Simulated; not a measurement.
# Pd2Te, PBE: a self-consistent calculation at fixed positions

Program: an electronic-structure code (development build), plane waves with its own PAW datasets. The cell is a known structure type with other elements put in, at an estimated volume. It was generated, and needn't be a real material.

## Input

Lengths are in Å, energies in eV and positions fractional. Keys for the starting density, mixing and convergence are left out.

```yaml
crystal:
  lattice:
    - [0.0, 3.51336042, 3.51336042]
    - [3.51336042, 0.0, 3.51336042]
    - [3.51336042, 3.51336042, 0.0]
  atoms:
    - { symbol: Pd, position: [0.25, 0.25, 0.25], spin: 1, spin_axis: [1.0, 0.0, 0.0] }
    - { symbol: Pd, position: [0.75, 0.75, 0.75], spin: 1, spin_axis: [1.0, 0.0, 0.0] }
    - { symbol: Te, position: [0.0, 0.0, 0.0] }
kpoints:
  mp_grid: { grid: [5, 5, 5], shift: [0.0, 0.0, 0.0] }
magnetization:
  noncollinear: true
  spin_orbit: false
  spin_spiral: { q: [0.0, 0.0, 0.0] }
scf:
  occupations: { method: methfessel_paxton, width: 0.2362 }
hamiltonian:
  pseudopotentials: { kind: paw }
  xc: pbe
basis:
  ecutwfc: 420
```

## Result

- Free energy: -20924.7784 eV per cell, -6974.9261 eV per atom (its zero depends on the PAW datasets)
- Energy extrapolated to zero smearing: -20924.7794 eV per cell
- Valence electrons: 52
- k-points at the start of the run: 10
- Spin: spinor wavefunctions, with every site's spin moment under 0.01 μB

Electrons near each atom are the smooth valence density's integral over a sphere (radii in Å: Pd 1.40, Te 1.40). The spheres may overlap, only waves up to 11 Å⁻¹ are summed, and the values aren't ionic charges.

| Atom | Electrons |
|---|---|
| Pd 1 | 16.93 |
| Pd 2 | 16.93 |
| Te 3 | 13.87 |

Long-wave Fourier components of the smooth valence density, as its integral over the cell times exp(-iG·r), in electrons:

| h k l | d, Å | Re | Im |
|---|---|---|---|
| 0 0 1 | 4.057 | 11.5 | 0.00 |
| 0 1 0 | 4.057 | 11.5 | 0.00 |
| 1 0 0 | 4.057 | 11.5 | 0.00 |
| 1 1 1 | 4.057 | 11.5 | 0.00 |
| 0 1 1 | 3.513 | -15.4 | 0.00 |
| 1 0 1 | 3.513 | -15.4 | 0.00 |
| 1 1 0 | 3.513 | -15.4 | 0.00 |
| 0 1 -1 | 2.484 | 27.4 | 0.00 |
| 1 0 -1 | 2.484 | 27.4 | 0.00 |
| 1 1 2 | 2.484 | 27.4 | 0.00 |
| 1 2 1 | 2.484 | 27.4 | 0.00 |
| 1 -1 0 | 2.484 | 27.4 | 0.00 |
| 2 1 1 | 2.484 | 27.4 | 0.00 |
| 0 1 2 | 2.119 | 6.39 | 0.00 |

This state isn't known to be the ground state.
